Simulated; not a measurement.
# O6Ag3LuBa2, r2SCAN: a self-consistent calculation at fixed positions

Program: an electronic-structure code (development build), plane waves with its own PAW datasets. The cell is a known structure type with other elements put in, at an estimated volume. It was generated, and needn't be a real material.

## Input

Lengths are in Å, energies in eV and positions fractional. Keys for the starting density, mixing and convergence are left out.

```yaml
crystal:
  lattice:
    - [3.944615, 0.0, 0.0]
    - [0.0, 3.944615, 0.0]
    - [0.0, 0.0, 12.163908]
  atoms:
    - { symbol: O, position: [0.0, 0.0, 0.1521] }
    - { symbol: O, position: [0.0, 0.0, 0.8479] }
    - { symbol: Ag, position: [0.0, 0.0, 0.3636] }
    - { symbol: Ag, position: [0.0, 0.0, 0.6364] }
    - { symbol: Lu, position: [0.5, 0.5, 0.5] }
    - { symbol: Ba, position: [0.5, 0.5, 0.1957] }
    - { symbol: Ba, position: [0.5, 0.5, 0.8043] }
    - { symbol: Ag, position: [0.0, 0.0, 0.0] }
    - { symbol: O, position: [0.0, 0.5, 0.3816] }
    - { symbol: O, position: [0.5, 0.0, 0.3816] }
    - { symbol: O, position: [0.0, 0.5, 0.6184] }
    - { symbol: O, position: [0.5, 0.0, 0.6184] }
kpoints:
  mp_grid: { grid: [5, 5, 2], shift: [0.5, 0.5, 0.0] }
magnetization:
  spin_polarized: false
scf:
  occupations: { method: fermi_dirac, width: 0.1345 }
  lower_state_search: "off"
hamiltonian:
  pseudopotentials: { kind: paw }
  xc: r2scan
basis:
  ecutwfc: 500
```

## Result

- Free energy: -52900.4030 eV per cell, -4408.3669 eV per atom (its zero depends on the PAW datasets)
- Energy extrapolated to zero smearing: -52900.3533 eV per cell
- Valence electrons: 138
- k-points at the start of the run: 12
- Spin: not polarised

Electrons near each atom are the smooth valence density's integral over a sphere (radii in Å: O 0.95, Ag 1.40, Lu 1.40, Ba 1.40). The spheres may overlap, only waves up to 11 Å⁻¹ are summed, and the values aren't ionic charges.

| Atom | Electrons |
|---|---|
| O 1 | 5.71 |
| O 2 | 5.71 |
| Ag 3 | 18.78 |
| Ag 4 | 18.78 |
| Lu 5 | 22.78 |
| Ba 6 | 7.37 |
| Ba 7 | 7.37 |
| Ag 8 | 18.79 |
| O 9 | 5.76 |
| O 10 | 5.76 |
| O 11 | 5.76 |
| O 12 | 5.76 |

Long-wave Fourier components of the smooth valence density, as its integral over the cell times exp(-iG·r), in electrons:

| h k l | d, Å | Re | Im |
|---|---|---|---|
| 0 0 1 | 12.164 | -34.3 | 0.00 |
| 0 0 2 | 6.082 | 21.0 | 0.00 |
| 0 0 3 | 4.055 | 13.8 | 0.00 |
| 0 1 0 | 3.945 | 25.0 | 0.00 |
| 1 0 0 | 3.945 | 25.0 | 0.00 |
| 0 1 1 | 3.752 | 17.5 | 0.00 |
| 0 1 -1 | 3.752 | 17.5 | 0.00 |
| 1 0 1 | 3.752 | 17.5 | 0.00 |
| 1 0 -1 | 3.752 | 17.5 | 0.00 |
| 0 1 2 | 3.309 | -5.42 | 0.00 |
| 0 1 -2 | 3.309 | -5.42 | 0.00 |
| 1 0 2 | 3.309 | -5.42 | 0.00 |
| 1 0 -2 | 3.309 | -5.42 | 0.00 |
| 0 0 4 | 3.041 | -17.9 | 0.00 |

This state isn't known to be the ground state.
